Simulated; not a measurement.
# Ho4Au4Bi3, r2SCAN: a self-consistent calculation at fixed positions

Program: an electronic-structure code (development build), plane waves with its own PAW datasets. The cell is a crystal's, with a point defect. It was generated, and needn't be a real material.

## Input

Lengths are in Å, energies in eV and positions fractional. Keys for the starting density, mixing and convergence are left out.

```yaml
crystal:
  lattice:
    - [6.947455, 3.975476, 0.243222]
    - [-2.428348, 4.170384, -0.1213]
    - [2.589372, 4.009889, 8.842487]
  atoms:
    - { symbol: Ho, position: [0.045768, 0.358692, 0.24701] }
    - { symbol: Ho, position: [0.53222, 0.863199, 0.251299] }
    - { symbol: Ho, position: [0.454407, 0.124453, 0.739647] }
    - { symbol: Ho, position: [0.966976, 0.619155, 0.74203] }
    - { symbol: Au, position: [0.003019, 0.001114, 0.988382] }
    - { symbol: Au, position: [0.504854, 0.485117, 0.00564] }
    - { symbol: Au, position: [0.257839, 0.239182, 0.502015] }
    - { symbol: Au, position: [0.753662, 0.758867, 0.497006] }
    - { symbol: Bi, position: [0.292808, 0.621942, 0.747049] }
    - { symbol: Bi, position: [0.796514, 0.118884, 0.741262] }
    - { symbol: Bi, position: [0.708267, 0.362682, 0.246874] }
kpoints:
  mp_grid: { grid: [3, 4, 2], shift: [0.5, 0.5, 0.5] }
magnetization:
  spin_polarized: false
scf:
  occupations: { method: fermi_dirac }
hamiltonian:
  pseudopotentials: { kind: paw }
  xc: r2scan
basis:
  ecutwfc: 500
```

## Result

- Free energy: -135198.8265 eV per cell, -12290.8024 eV per atom (its zero depends on the PAW datasets)
- Energy extrapolated to zero smearing: -135198.0576 eV per cell
- Valence electrons: 205
- k-points at the start of the run: 12
- Spin: not polarised

Electrons near each atom are the smooth valence density's integral over a sphere (radii in Å: Ho 1.40, Au 1.40, Bi 1.40). The spheres may overlap, only waves up to 11 Å⁻¹ are summed, and the values aren't ionic charges.

| Atom | Electrons |
|---|---|
| Ho 1 | 18.83 |
| Ho 2 | 18.91 |
| Ho 3 | 19.07 |
| Ho 4 | 19.09 |
| Au 5 | 17.71 |
| Au 6 | 17.72 |
| Au 7 | 17.73 |
| Au 8 | 17.71 |
| Bi 9 | 13.19 |
| Bi 10 | 13.11 |
| Bi 11 | 13.12 |

Long-wave Fourier components of the smooth valence density, as its integral over the cell times exp(-iG·r), in electrons:

| h k l | d, Å | Re | Im |
|---|---|---|---|
| 0 0 1 | 8.762 | -2.84 | 14.4 |
| 1 0 1 | 7.441 | 14.5 | 6.42 |
| 1 0 0 | 7.116 | -3.63 | 9.96 |
| 1 0 2 | 4.855 | 2.06 | -5.36 |
| 0 1 0 | 4.709 | -5.29 | -10.7 |
| 0 1 1 | 4.590 | -10.9 | 6.72 |
| 1 0 -1 | 4.589 | -10.7 | -5.60 |
| 0 0 2 | 4.381 | -38.6 | -4.90 |
| 1 -1 0 | 4.138 | 11.9 | 8.41 |
| 1 1 1 | 4.119 | 9.62 | 5.49 |
| 2 0 1 | 3.997 | 10.7 | -12.9 |
| 1 -1 1 | 3.853 | 29.5 | -5.87 |
| 0 1 -1 | 3.813 | 4.76 | -8.90 |
| 1 1 0 | 3.745 | -26.0 | 4.34 |

This state isn't known to be the ground state.
